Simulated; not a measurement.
# C4K2Au2, PBE: a self-consistent calculation at fixed positions

Program: an electronic-structure code (development build), plane waves with its own PAW datasets. The cell is a known structure type with other elements put in, at an estimated volume. It was generated, and needn't be a real material.

## Input

Lengths are in Å, energies in eV and positions fractional. Keys for the starting density, mixing and convergence are left out.

```yaml
crystal:
  lattice:
    - [4.971329, 0.0, 0.0]
    - [0.0, 4.971329, 0.0]
    - [0.0, 0.0, 7.70314]
  atoms:
    - { symbol: C, position: [0.1223, 0.5, 0.5] }
    - { symbol: C, position: [0.5, 0.1223, 0.0] }
    - { symbol: C, position: [0.8777, 0.5, 0.5] }
    - { symbol: C, position: [0.5, 0.8777, 0.0] }
    - { symbol: K, position: [0.0, 0.0, 0.25] }
    - { symbol: K, position: [0.0, 0.0, 0.75] }
    - { symbol: Au, position: [0.5, 0.5, 0.0] }
    - { symbol: Au, position: [0.5, 0.5, 0.5] }
kpoints:
  mp_grid: { grid: [4, 4, 3], shift: [0.0, 0.0, 0.5] }
magnetization:
  spin_polarized: false
scf:
  occupations: { method: fermi_dirac }
  lower_state_search: "off"
hamiltonian:
  pseudopotentials: { kind: paw }
  xc: pbe
basis:
  ecutwfc: 420
```

## Result

- Free energy: -30375.9565 eV per cell, -3796.9946 eV per atom (its zero depends on the PAW datasets)
- Energy extrapolated to zero smearing: -30375.9565 eV per cell
- Valence electrons: 72
- k-points at the start of the run: 12
- Spin: not polarised

Electrons near each atom are the smooth valence density's integral over a sphere (radii in Å: C 1.06, K 1.40, Au 1.40). The spheres may overlap, only waves up to 11 Å⁻¹ are summed, and the values aren't ionic charges.

| Atom | Electrons |
|---|---|
| C 1 | 4.56 |
| C 2 | 4.56 |
| C 3 | 4.56 |
| C 4 | 4.56 |
| K 5 | 7.80 |
| K 6 | 7.80 |
| Au 7 | 18.37 |
| Au 8 | 18.37 |

Long-wave Fourier components of the smooth valence density, as the integral over the cell of the density times exp(-iG·r), in electrons:

| h k l | d, Å | Re | Im |
|---|---|---|---|
| 0 1 0 | 4.971 | -19.6 | 0.00 |
| 1 0 0 | 4.971 | -19.6 | 0.00 |
| 0 1 1 | 4.177 | 10.7 | 0.00 |
| 0 1 -1 | 4.177 | 10.7 | 0.00 |
| 1 0 1 | 4.177 | -10.7 | 0.00 |
| 1 0 -1 | 4.177 | -10.7 | 0.00 |
| 0 0 2 | 3.852 | 27.4 | 0.00 |
| 1 1 0 | 3.515 | 29.9 | 0.00 |
| 1 -1 0 | 3.515 | 29.9 | 0.00 |
| 0 1 2 | 3.045 | -35.2 | 0.00 |
| 0 1 -2 | 3.045 | -35.2 | 0.00 |
| 1 0 2 | 3.045 | -35.2 | 0.00 |
| 1 0 -2 | 3.045 | -35.2 | 0.00 |
| 1 1 2 | 2.596 | 5.76 | 0.00 |

This state isn't known to be the ground state.
